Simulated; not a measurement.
# Ba2Na2O6B2, r2SCAN: a self-consistent calculation at fixed positions

Program: an electronic-structure code (development build), plane waves with its own PAW datasets. The cell is a slab in vacuum. It was generated, and needn't be a real material.

## Input

Lengths are in Å, energies in eV and positions fractional. Keys for the starting density, mixing and convergence are left out.

```yaml
crystal:
  lattice:
    - [5.485344, 0.0, 0.0]
    - [0.928043, -6.004327, 0.0]
    - [0.0, 0.0, 13.056754]
  atoms:
    - { symbol: Ba, position: [0.054925, 0.297448, 0.281502] }
    - { symbol: Ba, position: [0.545866, 0.773753, 0.153886] }
    - { symbol: Na, position: [0.04612, 0.999123, 0.041167] }
    - { symbol: Na, position: [0.043165, 0.510335, 0.019584] }
    - { symbol: O, position: [0.2544, 0.891215, 0.342407] }
    - { symbol: O, position: [0.385264, 0.217324, 0.106071] }
    - { symbol: O, position: [0.033133, 0.728023, 0.18349] }
    - { symbol: O, position: [0.735459, 0.299277, 0.100082] }
    - { symbol: O, position: [0.532327, 0.34729, 0.246986] }
    - { symbol: O, position: [0.848471, 0.774095, 0.342177] }
    - { symbol: B, position: [0.056106, 0.77859, 0.293795] }
    - { symbol: B, position: [0.566346, 0.299281, 0.159068] }
kpoints:
  mp_grid: { grid: [4, 3, 1], shift: [0.0, 0.0, 0.0] }
magnetization:
  spin_polarized: false
scf:
  occupations: { method: fermi_dirac }
  lower_state_search: "off"
hamiltonian:
  pseudopotentials: { kind: paw }
  xc: r2scan
basis:
  ecutwfc: 500
```

## Result

- Free energy: -18638.1801 eV per cell, -1553.1817 eV per atom (its zero depends on the PAW datasets)
- Energy extrapolated to zero smearing: -18638.1228 eV per cell
- Valence electrons: 80
- k-points at the start of the run: 7
- Spin: not polarised

Electrons near each atom are the smooth valence density's integral over a sphere (radii in Å: Ba 1.40, Na 1.40, O 0.95, B 1.15). The spheres may overlap, only waves up to 11 Å⁻¹ are summed, and the values aren't ionic charges.

| Atom | Electrons |
|---|---|
| Ba 1 | 7.34 |
| Ba 2 | 7.35 |
| Na 3 | 8.24 |
| Na 4 | 8.20 |
| O 5 | 5.66 |
| O 6 | 5.86 |
| O 7 | 5.78 |
| O 8 | 6.04 |
| O 9 | 6.06 |
| O 10 | 5.83 |
| B 11 | 4.87 |
| B 12 | 7.34 |

Long-wave Fourier components of the smooth valence density, as its integral over the cell times exp(-iG·r), in electrons:

| h k l | d, Å | Re | Im |
|---|---|---|---|
| 0 0 1 | 13.057 | 26.5 | -54.0 |
| 0 0 2 | 6.528 | -8.87 | -16.4 |
| 0 1 0 | 6.004 | -0.58 | -0.01 |
| 0 1 1 | 5.455 | -2.44 | -7.94 |
| 0 1 -1 | 5.455 | -4.65 | -8.27 |
| 1 0 0 | 5.421 | 13.1 | -3.73 |
| 1 0 1 | 5.007 | 3.82 | -3.55 |
| 1 0 -1 | 5.007 | 6.33 | 2.72 |
| 0 1 2 | 4.419 | -7.57 | 0.43 |
| 0 1 -2 | 4.419 | 11.5 | -6.07 |
| 1 1 0 | 4.369 | 1.11 | 4.24 |
| 0 0 3 | 4.352 | 10.7 | -8.85 |
| 1 0 2 | 4.171 | 12.0 | 5.48 |
| 1 0 -2 | 4.171 | 5.62 | -8.47 |

This state isn't known to be the ground state.
